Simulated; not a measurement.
# O8Be6Sr2, r2SCAN: a self-consistent calculation at fixed positions

Program: an electronic-structure code (development build), plane waves with its own PAW datasets. The cell is a known structure type with other elements put in, at an estimated volume, with no exact symmetry. It was generated, and needn't be a real material.

## Input

Lengths are in Å, energies in eV and positions fractional. Keys for the starting density, mixing and convergence are left out.

```yaml
crystal:
  lattice:
    - [4.56928474, -0.01700388, 0.02556079]
    - [-2.29936783, 4.05744281, -0.05625792]
    - [0.04966439, -0.09754271, 8.97814957]
  atoms:
    - { symbol: O, position: [0.674461, 0.312435, 0.240871] }
    - { symbol: O, position: [0.346786, 0.688241, 0.749988] }
    - { symbol: Be, position: [0.011209, 0.981297, 0.994016] }
    - { symbol: Be, position: [0.028202, 0.999786, 0.47636] }
    - { symbol: O, position: [0.657901, 0.981731, 0.998895] }
    - { symbol: O, position: [0.390135, 0.334385, 0.489126] }
    - { symbol: O, position: [0.021001, 0.686837, 0.0346] }
    - { symbol: O, position: [0.573174, 0.960689, 0.491317] }
    - { symbol: O, position: [0.329173, 0.348341, 0.000446] }
    - { symbol: O, position: [0.021655, 0.645053, 0.487137] }
    - { symbol: Sr, position: [0.312105, 0.672582, 0.258328] }
    - { symbol: Sr, position: [0.704167, 0.333344, 0.757087] }
    - { symbol: Be, position: [0.342223, 0.65445, 0.579467] }
    - { symbol: Be, position: [0.337674, 0.663582, 0.926166] }
    - { symbol: Be, position: [0.663514, 0.30258, 0.071469] }
    - { symbol: Be, position: [0.659868, 0.335968, 0.419025] }
kpoints:
  mp_grid: { grid: [5, 5, 2], shift: [0.5, 0.0, 0.0] }
magnetization:
  spin_polarized: false
scf:
  occupations: { method: fermi_dirac, width: 0.0734 }
  lower_state_search: "off"
hamiltonian:
  pseudopotentials: { kind: paw }
  xc: r2scan
basis:
  ecutwfc: 500
```

## Result

- Free energy: -12241.5829 eV per cell, -765.0989 eV per atom (its zero depends on the PAW datasets)
- Energy extrapolated to zero smearing: -12241.5829 eV per cell
- Valence electrons: 80
- k-points at the start of the run: 26
- Spin: not polarised

Electrons near each atom are the smooth valence density's integral over a sphere (radii in Å: O 0.95, Be 1.31, Sr 1.40). The spheres may overlap, only waves up to 11 Å⁻¹ are summed, and the values aren't ionic charges.

| Atom | Electrons |
|---|---|
| O 1 | 5.87 |
| O 2 | 5.86 |
| Be 3 | 4.71 |
| Be 4 | 3.00 |
| O 5 | 5.92 |
| O 6 | 5.97 |
| O 7 | 5.91 |
| O 8 | 5.85 |
| O 9 | 5.87 |
| O 10 | 5.89 |
| Sr 11 | 8.16 |
| Sr 12 | 8.03 |
| Be 13 | 4.89 |
| Be 14 | 4.56 |
| Be 15 | 4.42 |
| Be 16 | 5.56 |

Long-wave Fourier components of the smooth valence density, as the integral over the cell of the density times exp(-iG·r), in electrons:

| h k l | d, Å | Re | Im |
|---|---|---|---|
| 0 0 1 | 8.976 | 0.29 | -2.72 |
| 0 0 2 | 4.488 | 12.3 | 0.98 |
| 0 1 0 | 4.048 | -10.8 | 2.24 |
| 1 -1 0 | 3.991 | -17.3 | -0.74 |
| 1 0 0 | 3.967 | -13.6 | -2.25 |
| 0 1 -1 | 3.720 | 0.65 | -0.94 |
| 1 -1 1 | 3.675 | 0.59 | 3.30 |
| 0 1 1 | 3.661 | 1.41 | -0.22 |
| 1 0 -1 | 3.630 | 4.30 | 2.71 |
| 1 0 1 | 3.627 | 2.10 | 0.53 |
| 1 -1 -1 | 3.620 | 4.85 | 1.29 |
| 0 1 -2 | 3.039 | 7.17 | 0.97 |
| 1 -1 2 | 3.013 | 8.50 | -0.93 |
| 0 0 3 | 2.992 | -1.16 | -5.64 |

This state isn't known to be the ground state.
